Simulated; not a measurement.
# O8P2In2CaSn3, PBE: a self-consistent calculation at fixed positions

Program: an electronic-structure code (development build), plane waves with its own PAW datasets. The cell is a stack of two films. It was generated, and needn't be a real material.

## Input

Lengths are in Å, energies in eV and positions fractional. Keys for the starting density, mixing and convergence are left out.

```yaml
crystal:
  lattice:
    - [4.74738, 0.242751, -0.125077]
    - [-0.344987, -7.029447, -0.11576]
    - [-0.211181, 0.137528, 8.413003]
  atoms:
    - { symbol: O, position: [0.117253, 0.172574, 0.363746] }
    - { symbol: O, position: [0.897037, 0.674724, 0.065731] }
    - { symbol: O, position: [0.188635, 0.673113, 0.329259] }
    - { symbol: O, position: [0.823749, 0.169075, 0.092463] }
    - { symbol: P, position: [0.803019, 0.169301, 0.293327] }
    - { symbol: P, position: [0.19229, 0.661941, 0.128637] }
    - { symbol: In, position: [0.317996, 0.427393, 0.495094] }
    - { symbol: In, position: [0.323313, 0.918311, 0.482689] }
    - { symbol: O, position: [0.646139, 0.360192, 0.348028] }
    - { symbol: O, position: [0.342943, 0.866207, 0.069109] }
    - { symbol: O, position: [0.357081, 0.477809, 0.079264] }
    - { symbol: O, position: [0.650028, 0.983599, 0.353006] }
    - { symbol: Ca, position: [0.867355, 0.646411, 0.669265] }
    - { symbol: Sn, position: [0.377211, 0.406566, 0.878829] }
    - { symbol: Sn, position: [0.377579, 0.896654, 0.876262] }
    - { symbol: Sn, position: [0.870787, 0.14705, 0.673192] }
kpoints:
  mp_grid: { grid: [4, 3, 2], shift: [0.0, 0.0, 0.5] }
magnetization:
  spin_polarized: false
scf:
  occupations: { method: fermi_dirac }
  lower_state_search: "off"
hamiltonian:
  pseudopotentials: { kind: paw }
  xc: pbe
basis:
  ecutwfc: 420
```

## Result

- Free energy: -37132.0250 eV per cell, -2320.7516 eV per atom (its zero depends on the PAW datasets)
- Energy extrapolated to zero smearing: -37131.9584 eV per cell
- Valence electrons: 136
- k-points at the start of the run: 12
- Spin: not polarised

Electrons near each atom are the smooth valence density's integral over a sphere (radii in Å: O 0.95, P 1.39, In 1.40, Ca 1.40, Sn 1.40). The spheres may overlap, only waves up to 11 Å⁻¹ are summed, and the values aren't ionic charges.

| Atom | Electrons |
|---|---|
| O 1 | 5.86 |
| O 2 | 5.86 |
| O 3 | 5.75 |
| O 4 | 5.62 |
| P 5 | 8.28 |
| P 6 | 8.44 |
| In 7 | 11.53 |
| In 8 | 11.64 |
| O 9 | 5.74 |
| O 10 | 6.07 |
| O 11 | 5.96 |
| O 12 | 5.93 |
| Ca 13 | 8.41 |
| Sn 14 | 12.70 |
| Sn 15 | 13.05 |
| Sn 16 | 12.09 |

Long-wave Fourier components of the smooth valence density, as its integral over the cell times exp(-iG·r), in electrons:

| h k l | d, Å | Re | Im |
|---|---|---|---|
| 0 0 1 | 8.400 | -6.61 | -1.44 |
| 0 1 0 | 6.999 | 1.75 | -2.25 |
| 0 1 -1 | 5.477 | -5.86 | 10.2 |
| 0 1 1 | 5.283 | -5.74 | 10.3 |
| 1 0 0 | 4.725 | -9.57 | -20.2 |
| 1 0 -1 | 4.216 | -5.39 | -1.53 |
| 0 0 2 | 4.200 | 12.1 | 9.27 |
| 1 -1 0 | 4.114 | -12.7 | 10.5 |
| 1 0 1 | 4.026 | -8.06 | -2.82 |
| 1 1 0 | 3.744 | 15.4 | 5.98 |
| 1 -1 -1 | 3.732 | -2.96 | -9.84 |
| 0 1 -2 | 3.661 | -8.25 | 1.70 |
| 1 -1 1 | 3.658 | -0.73 | 6.63 |
| 0 1 2 | 3.544 | 1.93 | 9.99 |

This state isn't known to be the ground state.
